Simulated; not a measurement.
# CsAgCl2, PBE: a self-consistent calculation at fixed positions

Program: an electronic-structure code (development build), plane waves with its own PAW datasets. The cell is a crystal's, with a point defect. It was generated, and needn't be a real material.

## Input

Lengths are in Å, energies in eV and positions fractional. Keys for the starting density, mixing and convergence are left out.

```yaml
crystal:
  lattice:
    - [5.358988, -0.026913, 0.008217]
    - [-0.026913, 5.222542, -0.042747]
    - [0.008217, -0.042747, 5.272601]
  atoms:
    - { symbol: Cs, position: [0.979276, 0.004104, 0.995794] }
    - { symbol: Ag, position: [0.51514, 0.481797, 0.49537] }
    - { symbol: Cl, position: [0.011002, 0.497446, 0.503624] }
    - { symbol: Cl, position: [0.485889, 0.999018, 0.499059] }
kpoints:
  mp_grid: { grid: [4, 4, 4], shift: [0.5, 0.5, 0.5] }
magnetization:
  spin_polarized: false
scf:
  occupations: { method: fermi_dirac }
  lower_state_search: "off"
hamiltonian:
  pseudopotentials: { kind: paw }
  xc: pbe
basis:
  ecutwfc: 420
```

## Result

- Free energy: -15424.9992 eV per cell, -3856.2498 eV per atom (its zero depends on the PAW datasets)
- Energy extrapolated to zero smearing: -15424.9990 eV per cell
- Valence electrons: 42
- k-points at the start of the run: 32
- Spin: not polarised

Electrons near each atom are the smooth valence density's integral over a sphere (radii in Å: Cs 1.40, Ag 1.40, Cl 1.28). The spheres may overlap, only waves up to 11 Å⁻¹ are summed, and the values aren't ionic charges.

| Atom | Electrons |
|---|---|
| Cs 1 | 6.67 |
| Ag 2 | 17.89 |
| Cl 3 | 6.19 |
| Cl 4 | 6.21 |

Long-wave Fourier components of the smooth valence density, as its integral over the cell times exp(-iG·r), in electrons:

| h k l | d, Å | Re | Im |
|---|---|---|---|
| 1 0 0 | 5.359 | -10.3 | 1.44 |
| 0 0 1 | 5.272 | -22.0 | -0.22 |
| 0 1 0 | 5.222 | -10.2 | -2.08 |
| 1 0 1 | 3.764 | 18.7 | 0.57 |
| 1 -1 0 | 3.759 | 9.22 | -2.32 |
| 1 0 -1 | 3.753 | 18.6 | -0.76 |
| 0 1 -1 | 3.741 | 18.7 | 1.19 |
| 1 1 0 | 3.721 | 9.52 | 0.54 |
| 0 1 1 | 3.680 | 18.4 | 1.97 |
| 1 -1 1 | 3.081 | -2.30 | 2.83 |
| 1 1 -1 | 3.054 | -2.51 | 0.58 |
| 1 -1 -1 | 3.041 | -2.21 | 3.49 |
| 1 1 1 | 3.026 | -2.60 | -0.13 |
| 2 0 0 | 2.679 | 19.4 | -1.51 |

This state isn't known to be the ground state.
